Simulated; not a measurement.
# Tl2Ga2Se4, a composed functional: a self-consistent calculation at fixed positions

Program: an electronic-structure code (development build), plane waves with its own PAW datasets. The cell is strained, with displaced atoms. It was generated, and needn't be a real material.

## Input

Lengths are in Å, energies in eV and positions fractional. Keys for the starting density, mixing and convergence are left out.

```yaml
crystal:
  lattice:
    - [0.02324, 0.037186, 6.470117]
    - [4.014335, -4.008447, 3.226308]
    - [3.936437, 3.953789, -3.197142]
  atoms:
    - { symbol: Tl, position: [0.258351, 0.003459, 0.003429] }
    - { symbol: Tl, position: [0.751113, 0.008887, 0.002012] }
    - { symbol: Ga, position: [0.751111, 0.501116, 0.494776] }
    - { symbol: Ga, position: [0.249304, 0.50591, 0.502607] }
    - { symbol: Se, position: [0.646396, 0.509445, 0.810079] }
    - { symbol: Se, position: [0.152158, 0.189247, 0.501897] }
    - { symbol: Se, position: [0.358829, 0.487635, 0.193619] }
    - { symbol: Se, position: [0.845877, 0.81331, 0.502095] }
kpoints:
  mp_grid: { grid: [4, 3, 3], shift: [0.0, 0.5, 0.0] }
magnetization:
  spin_polarized: false
scf:
  occupations: { method: fermi_dirac, width: 0.0322 }
  lower_state_search: "off"
hamiltonian:
  pseudopotentials: { kind: paw }
  xc: { exchange: { pbe: 0.71, rpbe: 0.29 }, correlation: lda }
basis:
  ecutwfc: 420
```

## Result

- Free energy: -52767.8361 eV per cell, -6595.9795 eV per atom (its zero depends on the PAW datasets)
- Energy extrapolated to zero smearing: -52767.8361 eV per cell
- Valence electrons: 116
- k-points at the start of the run: 19
- Spin: not polarised

Electrons near each atom are the smooth valence density's integral over a sphere (radii in Å: Tl 1.40, Ga 1.40, Se 1.40). The spheres may overlap, only waves up to 11 Å⁻¹ are summed, and the values aren't ionic charges.

| Atom | Electrons |
|---|---|
| Tl 1 | 11.16 |
| Tl 2 | 11.16 |
| Ga 3 | 12.31 |
| Ga 4 | 12.28 |
| Se 5 | 15.16 |
| Se 6 | 15.15 |
| Se 7 | 15.18 |
| Se 8 | 15.16 |

Long-wave Fourier components of the smooth valence density, as its integral over the cell times exp(-iG·r), in electrons:

| h k l | d, Å | Re | Im |
|---|---|---|---|
| 0 1 0 | 5.678 | -19.3 | -0.66 |
| 0 0 1 | 5.600 | -19.9 | -0.30 |
| 1 0 0 | 5.059 | -1.64 | 0.40 |
| 1 1 0 | 5.036 | 0.71 | -0.09 |
| 1 1 -1 | 5.002 | -0.45 | 0.08 |
| 1 0 -1 | 5.000 | -2.66 | -0.35 |
| 0 1 -1 | 3.999 | 21.2 | -1.18 |
| 0 1 1 | 3.975 | 17.8 | -1.03 |
| 2 1 -1 | 3.235 | 12.5 | 1.94 |
| 1 -1 0 | 3.150 | 36.3 | -0.09 |
| 1 2 0 | 3.134 | -33.8 | 0.19 |
| 1 0 1 | 3.132 | -34.4 | 0.70 |
| 1 2 -1 | 3.131 | 36.4 | 0.23 |
| 1 -1 -1 | 3.130 | -31.8 | -0.44 |

This state isn't known to be the ground state.
